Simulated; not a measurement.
# YPb2, r2SCAN: a self-consistent calculation at fixed positions

Program: an electronic-structure code (development build), plane waves with its own PAW datasets. The cell is a slab in vacuum. It was generated, and needn't be a real material.

## Input

Lengths are in Å, energies in eV and positions fractional. Keys for the starting density, mixing and convergence are left out.

```yaml
crystal:
  lattice:
    - [5.156038, 0.0, 0.0]
    - [2.620701, -4.607266, 0.0]
    - [0.0, 0.0, 18.77944544]
  atoms:
    - { symbol: "Y", position: [0.088963, 0.941266, 0.54737748] }
    - { symbol: Pb, position: [0.348861, 0.32009, 0.46045802] }
    - { symbol: Pb, position: [0.684853, 0.687746, 0.45262253] }
kpoints:
  mp_grid: { grid: [4, 4, 1], shift: [0.0, 0.0, 0.0] }
magnetization:
  spin_polarized: false
scf:
  occupations: { method: cold, width: 0.0538 }
  lower_state_search: "off"
hamiltonian:
  pseudopotentials: { kind: paw }
  xc: r2scan
efield:
  axis: 3
  dipole_correction: true
basis:
  ecutwfc: 500
```

## Result

- Free energy: -27699.5214 eV per cell, -9233.1738 eV per atom (its zero depends on the PAW datasets)
- Energy extrapolated to zero smearing: -27699.5207 eV per cell
- Valence electrons: 39
- k-points at the start of the run: 10
- Spin: not polarised

Electrons near each atom are the smooth valence density's integral over a sphere (radii in Å: Y 1.40, Pb 1.40). The spheres may overlap, only waves up to 11 Å⁻¹ are summed, and the values aren't ionic charges.

| Atom | Electrons |
|---|---|
| Y 1 | 8.68 |
| Pb 2 | 12.08 |
| Pb 3 | 12.07 |

Long-wave Fourier components of the smooth valence density, as its integral over the cell times exp(-iG·r), in electrons:

| h k l | d, Å | Re | Im |
|---|---|---|---|
| 0 0 1 | 18.779 | -36.7 | -4.32 |
| 0 0 2 | 9.390 | 30.4 | 7.99 |
| 0 0 3 | 6.260 | -21.9 | -10.4 |
| 0 0 4 | 4.695 | 12.7 | 11.4 |
| 0 1 0 | 4.607 | -1.63 | 2.89 |
| 1 1 0 | 4.517 | -5.16 | 0.24 |
| 1 0 0 | 4.482 | -4.03 | -2.78 |
| 0 1 1 | 4.475 | 1.34 | 1.49 |
| 0 1 -1 | 4.475 | 1.81 | -6.70 |
| 1 1 1 | 4.392 | 5.32 | 4.89 |
| 1 1 -1 | 4.392 | 4.50 | -5.57 |
| 1 0 1 | 4.359 | 5.63 | 7.03 |
| 1 0 -1 | 4.359 | 2.08 | -1.55 |
| 0 1 2 | 4.136 | -0.92 | -5.70 |

This state isn't known to be the ground state.
